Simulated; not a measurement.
# Os2P4, r2SCAN: a self-consistent calculation at fixed positions

Program: an electronic-structure code (development build), plane waves with its own PAW datasets. The cell is strained, with displaced atoms. It was generated, and needn't be a real material.

## Input

Lengths are in Å, energies in eV and positions fractional. Keys for the starting density, mixing and convergence are left out.

```yaml
crystal:
  lattice:
    - [5.135382, 0.007047, -0.078227]
    - [0.008141, 5.854274, 0.016362]
    - [-0.044683, 0.00809, 2.919038]
  atoms:
    - { symbol: Os, position: [0.988101, 0.000915, 0.954402] }
    - { symbol: Os, position: [0.485888, 0.480704, 0.521142] }
    - { symbol: P, position: [0.166065, 0.367135, 0.021279] }
    - { symbol: P, position: [0.824767, 0.633989, 0.968902] }
    - { symbol: P, position: [0.656384, 0.150991, 0.492172] }
    - { symbol: P, position: [0.322943, 0.865167, 0.497295] }
kpoints:
  mp_grid: { grid: [4, 3, 6], shift: [0.5, 0.0, 0.0] }
magnetization:
  spin_polarized: false
scf:
  occupations: { method: methfessel_paxton, width: 0.091 }
  lower_state_search: "off"
hamiltonian:
  pseudopotentials: { kind: paw }
  xc: r2scan
basis:
  ecutwfc: 500
```

## Result

- Free energy: -25834.6335 eV per cell, -4305.7723 eV per atom (its zero depends on the PAW datasets)
- Energy extrapolated to zero smearing: -25834.6335 eV per cell
- Valence electrons: 52
- k-points at the start of the run: 36
- Spin: not polarised

Electrons near each atom are the smooth valence density's integral over a sphere (radii in Å: Os 1.40, P 1.39). The spheres may overlap, only waves up to 11 Å⁻¹ are summed, and the values aren't ionic charges.

| Atom | Electrons |
|---|---|
| Os 1 | 15.39 |
| Os 2 | 15.62 |
| P 3 | 5.19 |
| P 4 | 4.95 |
| P 5 | 5.29 |
| P 6 | 4.91 |

Long-wave Fourier components of the smooth valence density, as the integral over the cell of the density times exp(-iG·r), in electrons:

| h k l | d, Å | Re | Im |
|---|---|---|---|
| 0 1 0 | 5.854 | -0.22 | -1.97 |
| 1 0 0 | 5.134 | -0.13 | -0.33 |
| 1 1 0 | 3.865 | 19.0 | 3.05 |
| 1 -1 0 | 3.854 | 19.0 | -0.02 |
| 0 2 0 | 2.927 | 16.3 | 2.18 |
| 0 0 1 | 2.918 | -0.35 | 3.77 |
| 0 1 1 | 2.617 | 11.9 | 2.09 |
| 0 1 -1 | 2.606 | 12.2 | -0.10 |
| 1 0 -1 | 2.571 | 17.7 | 0.09 |
| 2 0 0 | 2.567 | 12.5 | 2.22 |
| 1 2 0 | 2.546 | 4.18 | -2.05 |
| 1 -2 0 | 2.540 | -3.44 | 1.47 |
| 1 0 1 | 2.504 | 16.2 | 2.45 |
| 1 -1 -1 | 2.357 | 1.82 | -1.90 |

This state isn't known to be the ground state.
